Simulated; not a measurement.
# TbRu3B2, revPBE: a self-consistent calculation at fixed positions

Program: an electronic-structure code (development build), plane waves with its own PAW datasets. The cell is strained, with displaced atoms. It was generated, and needn't be a real material.

## Input

Lengths are in Å, energies in eV and positions fractional. Keys for the starting density, mixing and convergence are left out.

```yaml
crystal:
  lattice:
    - [5.482995, -0.051104, 0.118613]
    - [-2.785754, 4.725854, -0.125722]
    - [0.064973, -0.042009, 2.997557]
  atoms:
    - { symbol: Tb, position: [0.999491, 0.00291, 0.006686] }
    - { symbol: Ru, position: [0.513158, 0.004445, 0.494687] }
    - { symbol: Ru, position: [0.497537, 0.517027, 0.495717] }
    - { symbol: Ru, position: [0.010991, 0.511093, 0.496836] }
    - { symbol: B, position: [0.322598, 0.658604, 0.000458] }
    - { symbol: B, position: [0.66816, 0.340066, 0.005275] }
kpoints:
  mp_grid: { grid: [4, 4, 6], shift: [0.5, 0.5, 0.0] }
magnetization:
  spin_polarized: false
scf:
  occupations: { method: fermi_dirac }
  lower_state_search: "off"
hamiltonian:
  pseudopotentials: { kind: paw }
  xc: revpbe
basis:
  ecutwfc: 420
```

## Result

- Free energy: -27913.9642 eV per cell, -4652.3274 eV per atom (its zero depends on the PAW datasets)
- Energy extrapolated to zero smearing: -27913.5728 eV per cell
- Valence electrons: 73
- k-points at the start of the run: 48
- Spin: not polarised

Electrons near each atom are the smooth valence density's integral over a sphere (radii in Å: Tb 1.40, Ru 1.40, B 1.15). The spheres may overlap, only waves up to 11 Å⁻¹ are summed, and the values aren't ionic charges.

| Atom | Electrons |
|---|---|
| Tb 1 | 17.01 |
| Ru 2 | 15.55 |
| Ru 3 | 15.58 |
| Ru 4 | 15.64 |
| B 5 | 3.37 |
| B 6 | 3.13 |

Long-wave Fourier components of the smooth valence density, as its integral over the cell times exp(-iG·r), in electrons:

| h k l | d, Å | Re | Im |
|---|---|---|---|
| 1 -1 0 | 4.770 | 0.01 | 2.57 |
| 0 1 0 | 4.698 | -0.01 | 1.64 |
| 1 0 0 | 4.697 | 0.22 | -0.04 |
| 0 0 1 | 2.995 | -14.5 | -1.33 |
| 1 -2 0 | 2.740 | 4.37 | -0.71 |
| 2 -1 0 | 2.739 | 4.18 | -1.41 |
| 1 1 0 | 2.699 | 4.19 | 1.33 |
| 1 -1 1 | 2.597 | 17.6 | -1.46 |
| 0 1 -1 | 2.557 | 17.1 | -1.11 |
| 1 0 1 | 2.552 | 17.3 | -0.07 |
| 1 0 -1 | 2.499 | 16.9 | 0.09 |
| 0 1 1 | 2.494 | 16.7 | -1.65 |
| 1 -1 -1 | 2.479 | 16.8 | -1.02 |
| 2 -2 0 | 2.385 | 30.6 | 1.39 |

This state isn't known to be the ground state.
